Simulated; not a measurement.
# MnS2Rb, a composed functional: a self-consistent calculation at fixed positions

Program: an electronic-structure code (development build), plane waves with its own PAW datasets. The cell is a known structure type with other elements put in, then strained and with its atoms displaced. It was generated, and needn't be a real material.

## Input

Lengths are in Å, energies in eV and positions fractional. Keys for the starting density, mixing and convergence are left out.

```yaml
crystal:
  lattice:
    - [2.014434, 3.462679, -0.028362]
    - [-1.954509, 3.428082, -0.030343]
    - [-1.970805, 1.06821, 7.234832]
  atoms:
    - { symbol: Mn, position: [0.514268, 0.009735, 0.512616], spin: 4.5 }
    - { symbol: S, position: [0.247875, 0.520976, 0.694129] }
    - { symbol: S, position: [0.770658, 0.47705, 0.272289] }
    - { symbol: Rb, position: [0.061544, 0.975987, 0.989996] }
kpoints:
  mp_grid: { grid: [5, 6, 3], shift: [0, 0, 0] }
magnetization:
  spin_polarized: true
scf:
  occupations: { method: fermi_dirac, width: 0.0176 }
hamiltonian:
  pseudopotentials: { kind: paw }
  xc:
    exchange: pbe
    correlation: pbe
    exx: [{ coeff: 0.295, omega: 0.593 }, { coeff: 0.12 }]
basis:
  ecutwfc: 420
```

## Result

- Free energy: -8976.3510 eV per cell, -2244.0878 eV per atom (its zero depends on the PAW datasets)
- Energy extrapolated to zero smearing: -8976.3510 eV per cell
- Valence electrons: 36
- k-points at the start of the run: 46
- Spin: collinear
- Total spin moment of the cell: about 4.0 μB

Electrons near each atom are the smooth valence density's integral over a sphere (radii in Å: Mn 1.40, S 1.32, Rb 1.40). The spheres may overlap, only waves up to 11 Å⁻¹ are summed, and the values aren't ionic charges. The spin moments are the program's own, from other spheres that don't overlap.

| Atom | Electrons | Spin moment, μB |
|---|---|---|
| Mn 1 | 13.64 | 4.38 |
| S 2 | 5.30 | -0.15 |
| S 3 | 5.15 | -0.44 |
| Rb 4 | 7.53 | -0.01 |

Long-wave Fourier components of the smooth valence density, as its integral over the cell times exp(-iG·r), in electrons:

| h k l | d, Å | Re | Im |
|---|---|---|---|
| 0 0 1 | 7.245 | -8.70 | 1.30 |
| 0 0 2 | 3.622 | 10.2 | -2.45 |
| 1 0 0 | 3.418 | -5.94 | -0.92 |
| 1 1 0 | 3.411 | -5.69 | 0.52 |
| 0 1 1 | 3.367 | -5.39 | 2.58 |
| 1 0 -1 | 3.308 | 9.02 | -1.14 |
| 1 1 1 | 3.267 | 8.98 | -3.59 |
| 0 1 0 | 3.265 | 9.29 | 0.00 |
| 1 1 -1 | 2.932 | 18.7 | -2.67 |
| 1 0 1 | 2.912 | 18.5 | -2.73 |
| 0 1 2 | 2.878 | 18.1 | -0.10 |
| 1 0 -2 | 2.720 | -4.78 | -2.89 |
| 0 1 -1 | 2.697 | -4.49 | 0.04 |
| 1 1 2 | 2.677 | -3.87 | 2.86 |

This state isn't known to be the ground state.
